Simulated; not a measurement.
# Ba2Nb2S6, PBE with spin-orbit coupling: a self-consistent calculation at fixed positions

Program: an electronic-structure code (development build), plane waves with its own PAW datasets. The cell is a known structure type with other elements put in, then strained and with its atoms displaced. It was generated, and needn't be a real material.

## Input

Lengths are in Å, energies in eV and positions fractional. Keys for the starting density, mixing and convergence are left out.

```yaml
crystal:
  lattice:
    - [3.29821, 5.618314, 0.027706]
    - [3.318357, -5.630165, -0.043505]
    - [0.013092, -0.034713, -5.533436]
  atoms:
    - { symbol: Ba, position: [0.333296, 0.660627, 0.753996] }
    - { symbol: Ba, position: [0.659886, 0.33338, 0.251191] }
    - { symbol: Nb, position: [0.022941, 0.97913, 0.004607] }
    - { symbol: Nb, position: [0.980282, 0.019857, 0.512054] }
    - { symbol: S, position: [0.83127, 0.162378, 0.763484] }
    - { symbol: S, position: [0.17209, 0.821488, 0.267515] }
    - { symbol: S, position: [0.327241, 0.154204, 0.742611] }
    - { symbol: S, position: [0.677747, 0.843533, 0.232498] }
    - { symbol: S, position: [0.831746, 0.663784, 0.725444] }
    - { symbol: S, position: [0.164139, 0.320941, 0.244299] }
kpoints:
  mp_grid: { grid: [3, 3, 3], shift: [0.5, 0.0, 0.0] }
magnetization:
  noncollinear: true
  spin_orbit: true
scf:
  occupations: { method: fermi_dirac }
hamiltonian:
  pseudopotentials: { kind: paw_fr }
  xc: pbe
basis:
  ecutwfc: 420
```

## Result

- Free energy: -26440.1432 eV per cell, -2644.0143 eV per atom (its zero depends on the PAW datasets)
- Energy extrapolated to zero smearing: -26440.0662 eV per cell
- Valence electrons: 82
- k-points at the start of the run: 14
- Spin: spinor wavefunctions, with every site's spin moment under 0.01 μB

Electrons near each atom are the smooth valence density's integral over a sphere (radii in Å: Ba 1.40, Nb 1.40, S 1.32). The spheres may overlap, only waves up to 11 Å⁻¹ are summed, and the values aren't ionic charges.

| Atom | Electrons |
|---|---|
| Ba 1 | 7.36 |
| Ba 2 | 7.35 |
| Nb 3 | 12.04 |
| Nb 4 | 12.14 |
| S 5 | 5.67 |
| S 6 | 5.56 |
| S 7 | 5.64 |
| S 8 | 5.61 |
| S 9 | 5.57 |
| S 10 | 5.63 |

Long-wave Fourier components of the smooth valence density, as its integral over the cell times exp(-iG·r), in electrons:

| h k l | d, Å | Re | Im |
|---|---|---|---|
| 0 1 0 | 5.712 | 19.2 | 0.01 |
| 1 0 0 | 5.694 | 18.8 | -0.29 |
| 1 -1 0 | 5.624 | 18.4 | -0.27 |
| 0 0 1 | 5.533 | -0.24 | 0.45 |
| 0 1 1 | 3.995 | -2.09 | 1.94 |
| 1 0 -1 | 3.973 | -2.63 | -2.42 |
| 1 -1 -1 | 3.969 | 2.47 | -3.02 |
| 1 0 1 | 3.964 | 1.78 | -1.48 |
| 0 1 -1 | 3.954 | 2.71 | 1.27 |
| 1 -1 1 | 3.920 | -2.58 | -2.22 |
| 1 1 0 | 3.308 | 16.9 | 0.12 |
| 1 -2 0 | 3.267 | 15.5 | 0.69 |
| 2 -1 0 | 3.257 | 15.4 | 0.42 |
| 0 2 0 | 2.856 | 2.45 | -0.62 |

This state isn't known to be the ground state.
